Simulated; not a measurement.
# N4Al8C3, a composed functional: a self-consistent calculation at fixed positions

Program: an electronic-structure code (development build), plane waves with its own PAW datasets. The cell is a known structure type with other elements put in, at an estimated volume, with no exact symmetry. It was generated, and needn't be a real material.

## Input

Lengths are in Å, energies in eV and positions fractional. Keys for the starting density, mixing and convergence are left out.

```yaml
crystal:
  lattice:
    - [3.23855968, -0.00028948, -0.00098124]
    - [-1.61953089, 2.80416197, 0.00038032]
    - [-0.00544023, -1.87007085, 18.50855069]
  atoms:
    - { symbol: "N", position: [0.110665, 0.156122, 0.306494] }
    - { symbol: "N", position: [0.858232, 0.827018, 0.69965] }
    - { symbol: Al, position: [0.210975, 0.378781, 0.454931] }
    - { symbol: Al, position: [0.858655, 0.727902, 0.53977] }
    - { symbol: "N", position: [0.751406, 0.433569, 0.155841] }
    - { symbol: "N", position: [0.233628, 0.528994, 0.829325] }
    - { symbol: Al, position: [0.756165, 0.516823, 0.331001] }
    - { symbol: Al, position: [0.277558, 0.382452, 0.67257] }
    - { symbol: C, position: [0.809254, 0.67641, 0.427391] }
    - { symbol: C, position: [0.169373, 0.409402, 0.568637] }
    - { symbol: Al, position: [0.716419, 0.378172, 0.064641] }
    - { symbol: Al, position: [0.312495, 0.613987, 0.941637] }
    - { symbol: Al, position: [0.041227, 0.164619, 0.186136] }
    - { symbol: Al, position: [0.027771, 0.912268, 0.808844] }
    - { symbol: C, position: [0.979225, 0.028528, 0.993185] }
kpoints:
  mp_grid: { grid: [6, 6, 1], shift: [0.0, 0.0, 0.5] }
magnetization:
  spin_polarized: false
scf:
  occupations: { method: fermi_dirac }
  lower_state_search: "off"
hamiltonian:
  pseudopotentials: { kind: paw }
  xc: { exchange: { b88: 0.78, slater: 0.22 }, correlation: pbe }
basis:
  ecutwfc: 420
```

## Result

- Free energy: -6523.8427 eV per cell, -434.9228 eV per atom (its zero depends on the PAW datasets)
- Energy extrapolated to zero smearing: -6523.8029 eV per cell
- Valence electrons: 56
- k-points at the start of the run: 20
- Spin: not polarised

Electrons near each atom are the smooth valence density's integral over a sphere (radii in Å: N 1.02, Al 1.40, C 1.06). The spheres may overlap, only waves up to 11 Å⁻¹ are summed, and the values aren't ionic charges.

| Atom | Electrons |
|---|---|
| N 1 | 4.97 |
| N 2 | 5.10 |
| Al 3 | 3.46 |
| Al 4 | 3.40 |
| N 5 | 5.20 |
| N 6 | 5.08 |
| Al 7 | 3.46 |
| Al 8 | 3.53 |
| C 9 | 4.26 |
| C 10 | 4.11 |
| Al 11 | 3.01 |
| Al 12 | 2.59 |
| Al 13 | 2.99 |
| Al 14 | 3.40 |
| C 15 | 3.84 |

Long-wave Fourier components of the smooth valence density, as its integral over the cell times exp(-iG·r), in electrons:

| h k l | d, Å | Re | Im |
|---|---|---|---|
| 0 0 1 | 18.509 | -2.22 | 0.27 |
| 0 0 2 | 9.254 | -1.71 | 0.31 |
| 0 0 3 | 6.170 | -0.18 | -1.93 |
| 0 0 4 | 4.627 | -0.49 | -0.44 |
| 0 0 5 | 3.702 | 1.25 | 2.58 |
| 0 0 6 | 3.085 | 8.76 | 2.04 |
| 1 -1 0 | 2.801 | 9.01 | 1.73 |
| 1 0 0 | 2.801 | 10.1 | 0.89 |
| 0 1 -1 | 2.800 | 7.06 | -1.19 |
| 1 -1 1 | 2.790 | -9.36 | 0.20 |
| 1 0 -1 | 2.790 | -4.78 | 0.27 |
| 0 1 0 | 2.790 | -4.75 | -0.29 |
| 1 -1 -1 | 2.749 | 2.37 | -0.22 |
| 0 1 -2 | 2.748 | 1.25 | -0.82 |

This state isn't known to be the ground state.
